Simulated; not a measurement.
# CaMg2Bi2, r2SCAN: a self-consistent calculation at fixed positions

Program: an electronic-structure code (development build), plane waves with its own PAW datasets. The cell is strained, with displaced atoms. It was generated, and needn't be a real material.

## Input

Lengths are in Å, energies in eV and positions fractional. Keys for the starting density, mixing and convergence are left out.

```yaml
crystal:
  lattice:
    - [4.759676, 0.019384, 0.00282]
    - [-2.363051, 4.122017, -0.018191]
    - [0.004568, -0.031387, 7.507291]
  atoms:
    - { symbol: Ca, position: [0.924953, 0.928511, 0.967478] }
    - { symbol: Mg, position: [0.25948, 0.615188, 0.635259] }
    - { symbol: Mg, position: [0.676095, 0.357014, 0.412959] }
    - { symbol: Bi, position: [0.319061, 0.725545, 0.23446] }
    - { symbol: Bi, position: [0.627007, 0.290013, 0.758199] }
kpoints:
  mp_grid: { grid: [4, 4, 3], shift: [0.5, 0.0, 0.5] }
magnetization:
  spin_polarized: false
scf:
  occupations: { method: fermi_dirac }
  lower_state_search: "off"
hamiltonian:
  pseudopotentials: { kind: paw }
  xc: r2scan
basis:
  ecutwfc: 500
```

## Result

- Free energy: -30499.2761 eV per cell, -6099.8552 eV per atom (its zero depends on the PAW datasets)
- Energy extrapolated to zero smearing: -30499.2754 eV per cell
- Valence electrons: 60
- k-points at the start of the run: 24
- Spin: not polarised

Electrons near each atom are the smooth valence density's integral over a sphere (radii in Å: Ca 1.40, Mg 1.40, Bi 1.40). The spheres may overlap, only waves up to 11 Å⁻¹ are summed, and the values aren't ionic charges.

| Atom | Electrons |
|---|---|
| Ca 1 | 8.39 |
| Mg 2 | 8.89 |
| Mg 3 | 8.93 |
| Bi 4 | 13.01 |
| Bi 5 | 13.18 |

Long-wave Fourier components of the smooth valence density, as the integral over the cell of the density times exp(-iG·r), in electrons:

| h k l | d, Å | Re | Im |
|---|---|---|---|
| 0 0 1 | 7.507 | -3.37 | 3.82 |
| 1 0 0 | 4.139 | -9.69 | 0.33 |
| 0 1 0 | 4.131 | -8.98 | 2.25 |
| 1 -1 0 | 4.110 | -15.6 | -3.98 |
| 0 0 2 | 3.753 | -10.9 | 0.93 |
| 0 1 -1 | 3.632 | 1.94 | 6.54 |
| 1 0 -1 | 3.629 | 14.9 | 1.67 |
| 1 0 1 | 3.620 | 1.22 | 1.48 |
| 1 -1 1 | 3.613 | 16.4 | 4.52 |
| 0 1 1 | 3.607 | 24.3 | 3.33 |
| 1 -1 -1 | 3.597 | 5.80 | -0.18 |
| 0 1 -2 | 2.790 | -4.54 | -4.20 |
| 1 0 -2 | 2.785 | 25.8 | 7.43 |
| 1 -1 2 | 2.779 | 25.7 | 3.32 |

This state isn't known to be the ground state.
